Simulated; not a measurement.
# Pt2Sb2, PBE: a self-consistent calculation at fixed positions

Program: an electronic-structure code (development build), plane waves with its own PAW datasets. The cell is strained, with displaced atoms. It was generated, and needn't be a real material.

## Input

Lengths are in Å, energies in eV and positions fractional. Keys for the starting density, mixing and convergence are left out.

```yaml
crystal:
  lattice:
    - [2.156673, 3.646812, -0.022051]
    - [-2.159481, 3.648433, -0.040867]
    - [0.024929, -0.048129, 5.39711]
  atoms:
    - { symbol: Pt, position: [0.034866, 0.003876, 0.951841] }
    - { symbol: Pt, position: [0.012408, 0.988458, 0.566265] }
    - { symbol: Sb, position: [0.315192, 0.34401, 0.225183] }
    - { symbol: Sb, position: [0.614906, 0.68011, 0.744615] }
kpoints:
  mp_grid: { grid: [5, 5, 4], shift: [0.0, 0.0, 0.5] }
magnetization:
  spin_polarized: false
scf:
  occupations: { method: methfessel_paxton, width: 0.1099 }
  lower_state_search: "off"
hamiltonian:
  pseudopotentials: { kind: paw }
  xc: pbe
basis:
  ecutwfc: 420
```

## Result

- Free energy: -38011.8776 eV per cell, -9502.9694 eV per atom (its zero depends on the PAW datasets)
- Energy extrapolated to zero smearing: -38011.8777 eV per cell
- Valence electrons: 66
- k-points at the start of the run: 50
- Spin: not polarised

Electrons near each atom are the smooth valence density's integral over a sphere (radii in Å: Pt 1.40, Sb 1.40). The spheres may overlap, only waves up to 11 Å⁻¹ are summed, and the values aren't ionic charges.

| Atom | Electrons |
|---|---|
| Pt 1 | 17.77 |
| Pt 2 | 17.72 |
| Sb 3 | 12.99 |
| Sb 4 | 13.42 |

Long-wave Fourier components of the smooth valence density, as its integral over the cell times exp(-iG·r), in electrons:

| h k l | d, Å | Re | Im |
|---|---|---|---|
| 0 0 1 | 5.396 | 2.09 | 10.8 |
| 0 1 0 | 3.716 | 15.5 | 1.40 |
| 1 0 0 | 3.713 | 13.4 | -6.47 |
| 1 1 0 | 3.647 | 16.6 | -4.35 |
| 0 1 -1 | 3.084 | 15.7 | -11.4 |
| 1 0 -1 | 3.061 | 12.9 | -7.50 |
| 1 0 1 | 3.057 | -13.1 | 1.53 |
| 1 1 -1 | 3.047 | -17.4 | -11.0 |
| 0 1 1 | 3.037 | -15.8 | 6.43 |
| 1 1 1 | 2.998 | 16.1 | 8.76 |
| 0 0 2 | 2.698 | -1.09 | -4.72 |
| 0 1 -2 | 2.201 | 18.1 | -0.54 |
| 1 1 -2 | 2.188 | 13.7 | -0.28 |
| 1 0 -2 | 2.184 | 19.2 | -0.15 |

This state isn't known to be the ground state.
